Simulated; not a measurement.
# NdH3, r2SCAN: a self-consistent calculation at fixed positions

Program: an electronic-structure code (development build), plane waves with its own PAW datasets. The system is an isolated atom, molecule or cluster in a periodic box.

## Input

Lengths are in Å, energies in eV and positions fractional. Keys for the starting density, mixing and convergence are left out.

```yaml
crystal:
  lattice:
    - [15.449292, 0.0, 0.0]
    - [0.0, 15.449292, 0.0]
    - [0.0, 0.0, 15.449292]
  atoms:
    - { symbol: Nd, position: [0.5, 0.5, 0.5] }
    - { symbol: H, position: [0.650734778, 0.5, 0.5] }
    - { symbol: H, position: [0.424632611, 0.630540147, 0.5] }
    - { symbol: H, position: [0.424632611, 0.369459853, 0.5] }
kpoints:
  mp_grid: { grid: [1, 1, 1], shift: [0.0, 0.0, 0.0] }
magnetization:
  spin_polarized: false
scf:
  occupations: { method: fermi_dirac }
hamiltonian:
  pseudopotentials: { kind: paw }
  xc: r2scan
total_charge: -1
basis:
  ecutwfc: 500
```

## Result

- Free energy: -7389.3545 eV per cell, -1847.3386 eV per atom (its zero depends on the PAW datasets)
- Energy extrapolated to zero smearing: -7389.1065 eV per cell
- Valence electrons: 18
- k-points at the start of the run: 1 (the crystal's symmetry wasn't imposed)
- Spin: not polarised

Electrons near each atom are the smooth valence density's integral over a sphere (radii in Å: Nd 1.40, H 0.66). The spheres may overlap, only waves up to 11 Å⁻¹ are summed, and the values aren't ionic charges.

| Atom | Electrons |
|---|---|
| Nd 1 | 11.47 |
| H 2 | 0.61 |
| H 3 | 0.61 |
| H 4 | 0.61 |

Long-wave Fourier components of the smooth valence density, as its integral over the cell times exp(-iG·r), in electrons:

| h k l | d, Å | Re | Im |
|---|---|---|---|
| 0 0 1 | 15.449 | -17.1 | 0.00 |
| 0 1 0 | 15.449 | -16.2 | -0.01 |
| 1 0 0 | 15.449 | -16.2 | -0.14 |
| 0 1 1 | 10.924 | 15.7 | 0.00 |
| 0 1 -1 | 10.924 | 15.7 | 0.00 |
| 1 0 1 | 10.924 | 15.7 | 0.15 |
| 1 0 -1 | 10.924 | 15.7 | 0.15 |
| 1 1 0 | 10.924 | 14.9 | -0.28 |
| 1 -1 0 | 10.924 | 14.9 | -0.29 |
| 1 1 1 | 8.920 | -14.4 | 0.28 |
| 1 1 -1 | 8.920 | -14.4 | 0.28 |
| 1 -1 1 | 8.920 | -14.4 | 0.28 |
| 1 -1 -1 | 8.920 | -14.4 | 0.28 |
| 0 0 2 | 7.725 | 15.8 | 0.00 |

This state isn't known to be the ground state.
